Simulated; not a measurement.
# Cl, PBE: a self-consistent calculation at fixed positions

Program: an electronic-structure code (development build), plane waves with its own PAW datasets. The system is an isolated atom, molecule or cluster in a periodic box.

## Input

Lengths are in Å, energies in eV and positions fractional. Keys for the starting density, mixing and convergence are left out.

```yaml
crystal:
  lattice:
    - [8.47237, 0.0, 0.0]
    - [0.0, 8.966688, 0.0]
    - [0.0, 0.0, 5.579872]
  atoms:
    - { symbol: Cl, position: [0.951044, 0.018368, 0.655703] }
kpoints:
  mp_grid: { grid: [1, 1, 1], shift: [0.0, 0.0, 0.0] }
magnetization:
  spin_polarized: false
scf:
  occupations: { method: fermi_dirac }
  lower_state_search: "off"
hamiltonian:
  pseudopotentials: { kind: paw }
  xc: pbe
basis:
  ecutwfc: 420
```

## Result

- Free energy: -1077.9258 eV per cell, -1077.9258 eV per atom (its zero depends on the PAW datasets)
- Energy extrapolated to zero smearing: -1077.7907 eV per cell
- Valence electrons: 7
- k-points at the start of the run: 1
- Spin: not polarised

Electrons near each atom are the smooth valence density's integral over a sphere (radii in Å: Cl 1.28). The spheres may overlap, only waves up to 11 Å⁻¹ are summed, and the values aren't ionic charges.

| Atom | Electrons |
|---|---|
| Cl 1 | 5.82 |

Long-wave Fourier components of the smooth valence density, as its integral over the cell times exp(-iG·r), in electrons:

| h k l | d, Å | Re | Im |
|---|---|---|---|
| 0 1 0 | 8.967 | 6.39 | -0.74 |
| 1 0 0 | 8.472 | 6.07 | 1.93 |
| 1 1 0 | 6.158 | 5.75 | 1.12 |
| 1 -1 0 | 6.158 | 5.34 | 2.40 |
| 0 0 1 | 5.580 | -3.16 | 4.69 |
| 0 1 1 | 4.737 | -2.39 | 4.63 |
| 0 1 -1 | 4.737 | -3.39 | -3.96 |
| 1 0 1 | 4.660 | -4.04 | 3.21 |
| 1 0 -1 | 4.660 | -1.45 | -4.95 |
| 0 2 0 | 4.483 | 4.88 | -1.15 |
| 2 0 0 | 4.236 | 3.94 | 2.79 |
| 1 1 1 | 4.135 | -3.36 | 3.36 |
| 1 1 -1 | 4.135 | -1.85 | -4.38 |
| 1 -1 1 | 4.135 | -4.04 | 2.51 |

This state isn't known to be the ground state.
